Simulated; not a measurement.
# In4S8Zn2, a composed functional: a self-consistent calculation at fixed positions

Program: an electronic-structure code (development build), plane waves with its own PAW datasets. The cell is strained, with displaced atoms. It was generated, and needn't be a real material.

## Input

Lengths are in Å, energies in eV and positions fractional. Keys for the starting density, mixing and convergence are left out.

```yaml
crystal:
  lattice:
    - [3.943019, 0.071998, 0.06316]
    - [-1.909157, 3.205977, 0.025206]
    - [0.40488, 0.420333, 25.12675]
  atoms:
    - { symbol: In, position: [0.981901, 0.014726, 0.251194] }
    - { symbol: In, position: [0.973576, 0.988743, 0.745321] }
    - { symbol: S, position: [0.311076, 0.705692, 0.19997] }
    - { symbol: S, position: [0.674307, 0.327789, 0.80148] }
    - { symbol: Zn, position: [0.296563, 0.643353, 0.596476] }
    - { symbol: Zn, position: [0.673715, 0.353833, 0.407182] }
    - { symbol: S, position: [0.348569, 0.669036, 0.935362] }
    - { symbol: S, position: [0.670567, 0.353582, 0.063048] }
    - { symbol: In, position: [0.307283, 0.649957, 0.09303] }
    - { symbol: In, position: [0.69688, 0.3582, 0.909646] }
    - { symbol: S, position: [0.316601, 0.652461, 0.690686] }
    - { symbol: S, position: [0.667917, 0.306085, 0.306601] }
    - { symbol: S, position: [0.340821, 0.67046, 0.436865] }
    - { symbol: S, position: [0.656723, 0.36742, 0.559612] }
kpoints:
  mp_grid: { grid: [5, 6, 1], shift: [0.0, 0.0, 0.5] }
magnetization:
  spin_polarized: false
scf:
  occupations: { method: fermi_dirac }
  lower_state_search: "off"
hamiltonian:
  pseudopotentials: { kind: paw }
  xc: { exchange: r2scan, correlation: pbe }
basis:
  ecutwfc: 500
```

## Result

- Free energy: -36351.6525 eV per cell, -2596.5466 eV per atom (its zero depends on the PAW datasets)
- Energy extrapolated to zero smearing: -36351.5882 eV per cell
- Valence electrons: 124
- k-points at the start of the run: 16
- Spin: not polarised

Electrons near each atom are the smooth valence density's integral over a sphere (radii in Å: In 1.40, S 1.32, Zn 1.40). The spheres may overlap, only waves up to 11 Å⁻¹ are summed, and the values aren't ionic charges.

| Atom | Electrons |
|---|---|
| In 1 | 11.45 |
| In 2 | 11.39 |
| S 3 | 5.43 |
| S 4 | 5.39 |
| Zn 5 | 11.25 |
| Zn 6 | 11.29 |
| S 7 | 5.67 |
| S 8 | 5.61 |
| In 9 | 11.66 |
| In 10 | 11.71 |
| S 11 | 5.42 |
| S 12 | 5.40 |
| S 13 | 5.33 |
| S 14 | 5.26 |

Long-wave Fourier components of the smooth valence density, as its integral over the cell times exp(-iG·r), in electrons:

| h k l | d, Å | Re | Im |
|---|---|---|---|
| 0 0 1 | 25.106 | 0.67 | -0.08 |
| 0 0 2 | 12.553 | -7.65 | -0.69 |
| 0 0 3 | 8.369 | 2.59 | 0.25 |
| 0 0 4 | 6.277 | -4.26 | 2.11 |
| 0 0 5 | 5.021 | -1.71 | -0.94 |
| 0 0 6 | 4.184 | -58.0 | 0.56 |
| 0 0 7 | 3.587 | -0.88 | 0.69 |
| 1 0 0 | 3.422 | -8.54 | 1.66 |
| 1 0 1 | 3.411 | 1.02 | 1.59 |
| 1 0 -1 | 3.371 | 0.50 | 0.01 |
| 1 0 2 | 3.340 | -50.2 | -3.59 |
| 1 -1 0 | 3.312 | -14.3 | 0.94 |
| 1 -1 1 | 3.288 | -1.50 | 1.21 |
| 1 -1 -1 | 3.280 | -0.07 | -0.40 |

This state isn't known to be the ground state.
